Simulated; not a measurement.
# Tl2O8Cr2, a composed functional: a self-consistent calculation at fixed positions

Program: an electronic-structure code (development build), plane waves with its own PAW datasets. The cell is a known structure type with other elements put in, at an estimated volume. It was generated, and needn't be a real material.

## Input

Lengths are in Å, energies in eV and positions fractional. Keys for the starting density, mixing and convergence are left out.

```yaml
crystal:
  lattice:
    - [-3.581569, 3.581569, 3.143962]
    - [3.581569, -3.581569, 3.143962]
    - [3.581569, 3.581569, -3.143962]
  atoms:
    - { symbol: Tl, position: [0.875, 0.125, 0.75] }
    - { symbol: Tl, position: [0.125, 0.875, 0.25] }
    - { symbol: O, position: [0.633, 0.197, 0.436] }
    - { symbol: O, position: [0.197, 0.261, 0.564] }
    - { symbol: O, position: [0.261, 0.197, 0.064] }
    - { symbol: O, position: [0.197, 0.633, 0.936] }
    - { symbol: O, position: [0.367, 0.803, 0.564] }
    - { symbol: O, position: [0.803, 0.367, 0.064] }
    - { symbol: O, position: [0.739, 0.803, 0.936] }
    - { symbol: O, position: [0.803, 0.739, 0.436] }
    - { symbol: Cr, position: [0.625, 0.375, 0.25] }
    - { symbol: Cr, position: [0.375, 0.625, 0.75] }
kpoints:
  mp_grid: { grid: [4, 4, 4], shift: [0.5, 0.5, 0.5] }
magnetization:
  spin_polarized: false
scf:
  occupations: { method: fermi_dirac }
  lower_state_search: "off"
hamiltonian:
  pseudopotentials: { kind: paw }
  xc: { exchange: { rpbe: 0.62, rpw86: 0.38 }, correlation: pbesol }
basis:
  ecutwfc: 420
```

## Result

- Free energy: -34360.3461 eV per cell, -2863.3622 eV per atom (its zero depends on the PAW datasets)
- Energy extrapolated to zero smearing: -34360.2887 eV per cell
- Valence electrons: 102
- k-points at the start of the run: 11
- Spin: not polarised

Electrons near each atom are the smooth valence density's integral over a sphere (radii in Å: Tl 1.40, O 0.95, Cr 1.40). The spheres may overlap, only waves up to 11 Å⁻¹ are summed, and the values aren't ionic charges.

| Atom | Electrons |
|---|---|
| Tl 1 | 11.21 |
| Tl 2 | 11.21 |
| O 3 | 5.64 |
| O 4 | 5.64 |
| O 5 | 5.64 |
| O 6 | 5.64 |
| O 7 | 5.64 |
| O 8 | 5.64 |
| O 9 | 5.64 |
| O 10 | 5.64 |
| Cr 11 | 15.48 |
| Cr 12 | 15.48 |

Long-wave Fourier components of the smooth valence density, as its integral over the cell times exp(-iG·r), in electrons:

| h k l | d, Å | Re | Im |
|---|---|---|---|
| 0 1 0 | 4.726 | -3.42 | 0.00 |
| 0 1 -1 | 4.726 | 3.42 | 0.00 |
| 1 0 0 | 4.726 | -3.42 | 0.00 |
| 1 0 -1 | 4.726 | -3.42 | 0.00 |
| 1 -1 1 | 3.582 | -42.3 | 0.00 |
| 1 -1 -1 | 3.582 | 42.3 | 0.00 |
| 0 1 1 | 2.854 | -13.6 | 0.00 |
| 0 1 -2 | 2.854 | 13.6 | 0.00 |
| 1 0 1 | 2.854 | 13.6 | 0.00 |
| 1 0 -2 | 2.854 | 13.6 | 0.00 |
| 1 -2 0 | 2.854 | 13.6 | 0.00 |
| 1 -2 1 | 2.854 | 13.6 | 0.00 |
| 2 -1 0 | 2.854 | 13.6 | 0.00 |
| 2 -1 -1 | 2.854 | -13.6 | 0.00 |

This state isn't known to be the ground state.
